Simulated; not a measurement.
# Ru2O6La2, LDA: a self-consistent calculation at fixed positions

Program: an electronic-structure code (development build), plane waves with its own PAW datasets. The cell is a known structure type with other elements put in, at an estimated volume. It was generated, and needn't be a real material.

## Input

Lengths are in Å, energies in eV and positions fractional. Keys for the starting density, mixing and convergence are left out.

```yaml
crystal:
  lattice:
    - [0.0, 4.06466797, 4.06466797]
    - [4.06466797, 0.0, 4.06466797]
    - [4.06466797, 4.06466797, 0.0]
  symmetry: { detect: false, time_reversal: true }
  atoms:
    - { symbol: Ru, position: [0.0, 0.0, 0.0], spin: 5.0 }
    - { symbol: Ru, position: [0.5, 0.5, 0.5], spin: -5.0 }
    - { symbol: O, position: [0.75, 0.25, 0.25] }
    - { symbol: O, position: [0.25, 0.75, 0.75] }
    - { symbol: O, position: [0.25, 0.75, 0.25] }
    - { symbol: O, position: [0.75, 0.25, 0.75] }
    - { symbol: O, position: [0.25, 0.25, 0.75] }
    - { symbol: O, position: [0.75, 0.75, 0.25] }
    - { symbol: La, position: [0.25, 0.25, 0.25] }
    - { symbol: La, position: [0.75, 0.75, 0.75] }
kpoints:
  mp_grid: { grid: [4, 4, 4], shift: [0.0, 0.0, 0.0] }
magnetization:
  spin_polarized: true
scf:
  occupations: { method: fermi_dirac }
hamiltonian:
  pseudopotentials: { kind: paw }
  xc: lda
basis:
  ecutwfc: 420
```

## Result

- Free energy: -27005.0474 eV per cell, -2700.5047 eV per atom (its zero depends on the PAW datasets)
- Energy extrapolated to zero smearing: -27004.9149 eV per cell
- Valence electrons: 90
- k-points at the start of the run: 36
- Spin: collinear, with every site's spin moment under 0.01 μB

Electrons near each atom are the smooth valence density's integral over a sphere (radii in Å: Ru 1.40, O 0.95, La 1.40). The spheres may overlap, only waves up to 11 Å⁻¹ are summed, and the values aren't ionic charges.

| Atom | Electrons |
|---|---|
| Ru 1 | 15.59 |
| Ru 2 | 15.59 |
| O 3 | 5.63 |
| O 4 | 5.63 |
| O 5 | 5.63 |
| O 6 | 5.63 |
| O 7 | 5.63 |
| O 8 | 5.63 |
| La 9 | 8.02 |
| La 10 | 8.02 |

Long-wave Fourier components of the smooth valence density, as its integral over the cell times exp(-iG·r), in electrons:

| h k l | d, Å | Re | Im |
|---|---|---|---|
| 0 1 1 | 4.065 | 22.0 | 0.00 |
| 1 0 1 | 4.065 | 22.0 | 0.00 |
| 1 1 0 | 4.065 | 22.0 | 0.00 |
| 0 1 -1 | 2.874 | 17.0 | 0.00 |
| 1 0 -1 | 2.874 | 17.0 | 0.00 |
| 1 1 2 | 2.874 | 17.0 | 0.00 |
| 1 2 1 | 2.874 | 17.0 | 0.00 |
| 1 -1 0 | 2.874 | 17.0 | 0.00 |
| 2 1 1 | 2.874 | 17.0 | 0.00 |
| 0 0 2 | 2.347 | -11.9 | 0.00 |
| 0 2 0 | 2.347 | -11.9 | 0.00 |
| 2 0 0 | 2.347 | -11.9 | 0.00 |
| 2 2 2 | 2.347 | -11.9 | 0.00 |
| 0 2 2 | 2.032 | 33.0 | 0.00 |

This state isn't known to be the ground state.
